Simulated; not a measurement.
# GePt2, PBE: a self-consistent calculation at fixed positions

Program: an electronic-structure code (development build), plane waves with its own PAW datasets. The cell is a known structure type with other elements put in, then strained and with its atoms displaced. It was generated, and needn't be a real material.

## Input

Lengths are in Å, energies in eV and positions fractional. Keys for the starting density, mixing and convergence are left out.

```yaml
crystal:
  lattice:
    - [0.093521, 2.686964, 2.713827]
    - [2.840848, 0.06158, 2.745769]
    - [2.888901, 2.766958, 0.013527]
  atoms:
    - { symbol: Ge, position: [0.021033, 0.98112, 0.986095] }
    - { symbol: Pt, position: [0.296739, 0.253741, 0.200656] }
    - { symbol: Pt, position: [0.871589, 0.671232, 0.784241] }
kpoints:
  mp_grid: { grid: [6, 6, 6], shift: [0.5, 0.5, 0.5] }
magnetization:
  spin_polarized: false
scf:
  occupations: { method: fermi_dirac, width: 0.016 }
  lower_state_search: "off"
hamiltonian:
  pseudopotentials: { kind: paw }
  xc: pbe
basis:
  ecutwfc: 420
```

## Result

- Free energy: -29338.0565 eV per cell, -9779.3522 eV per atom (its zero depends on the PAW datasets)
- Energy extrapolated to zero smearing: -29338.0562 eV per cell
- Valence electrons: 50
- k-points at the start of the run: 108
- Spin: not polarised

Electrons near each atom are the smooth valence density's integral over a sphere (radii in Å: Ge 1.40, Pt 1.40). The spheres may overlap, only waves up to 11 Å⁻¹ are summed, and the values aren't ionic charges.

| Atom | Electrons |
|---|---|
| Ge 1 | 14.70 |
| Pt 2 | 17.80 |
| Pt 3 | 17.88 |

Long-wave Fourier components of the smooth valence density, as its integral over the cell times exp(-iG·r), in electrons:

| h k l | d, Å | Re | Im |
|---|---|---|---|
| 1 1 1 | 3.232 | 4.68 | 2.08 |
| 0 0 1 | 3.212 | 16.0 | 1.16 |
| 0 1 0 | 3.138 | 4.13 | -0.19 |
| 1 0 0 | 3.090 | 14.2 | -3.92 |
| 0 1 1 | 2.815 | -10.5 | -3.80 |
| 1 1 0 | 2.723 | -9.72 | 5.61 |
| 1 0 1 | 2.693 | -6.07 | 7.57 |
| 1 1 2 | 1.998 | 18.1 | -1.03 |
| 1 2 1 | 1.974 | 19.5 | 1.25 |
| 1 0 -1 | 1.941 | 17.1 | -8.11 |
| 0 1 -1 | 1.922 | 17.2 | 2.14 |
| 2 1 1 | 1.908 | 14.4 | -7.69 |
| 1 -1 0 | 1.898 | 14.1 | -8.77 |
| 1 2 2 | 1.717 | 8.34 | 1.83 |

This state isn't known to be the ground state.
